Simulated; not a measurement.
# Br, PBE: a self-consistent calculation at fixed positions

Program: an electronic-structure code (development build), plane waves with its own PAW datasets. The system is an isolated atom, molecule or cluster in a periodic box.

## Input

Lengths are in Å, energies in eV and positions fractional. Keys for the starting density, mixing and convergence are left out.

```yaml
crystal:
  lattice:
    - [10.767637, 0.0, 0.0]
    - [0.0, 10.766367, 0.0]
    - [0.0, 0.0, 11.281259]
  atoms:
    - { symbol: Br, position: [0.996563, 0.512596, 0.511993] }
kpoints:
  mp_grid: { grid: [1, 1, 1], shift: [0.0, 0.0, 0.0] }
magnetization:
  spin_polarized: false
scf:
  occupations: { method: fermi_dirac }
  lower_state_search: "off"
hamiltonian:
  pseudopotentials: { kind: paw }
  xc: pbe
basis:
  ecutwfc: 420
```

## Result

- Free energy: -2781.8251 eV per cell, -2781.8251 eV per atom (its zero depends on the PAW datasets)
- Energy extrapolated to zero smearing: -2781.6899 eV per cell
- Valence electrons: 7
- k-points at the start of the run: 1
- Spin: not polarised

Electrons near each atom are the smooth valence density's integral over a sphere (radii in Å: Br 1.40). The spheres may overlap, only waves up to 11 Å⁻¹ are summed, and the values aren't ionic charges.

| Atom | Electrons |
|---|---|
| Br 1 | 5.71 |

Long-wave Fourier components of the smooth valence density, as its integral over the cell times exp(-iG·r), in electrons:

| h k l | d, Å | Re | Im |
|---|---|---|---|
| 0 0 1 | 11.281 | -6.53 | 0.49 |
| 1 0 0 | 10.768 | 6.50 | 0.14 |
| 0 1 0 | 10.766 | -6.48 | 0.51 |
| 1 0 1 | 7.789 | -6.07 | 0.33 |
| 1 0 -1 | 7.789 | -6.05 | -0.59 |
| 0 1 1 | 7.789 | 6.01 | -0.94 |
| 0 1 -1 | 7.789 | 6.08 | -0.02 |
| 1 1 0 | 7.613 | -6.03 | 0.35 |
| 1 -1 0 | 7.613 | -6.01 | -0.61 |
| 1 1 1 | 6.311 | 5.61 | -0.75 |
| 1 1 -1 | 6.311 | 5.65 | 0.10 |
| 1 -1 1 | 6.311 | 5.65 | 0.14 |
| 1 -1 -1 | 6.311 | 5.57 | 0.99 |
| 0 0 2 | 5.641 | 5.30 | -0.81 |

This state isn't known to be the ground state.
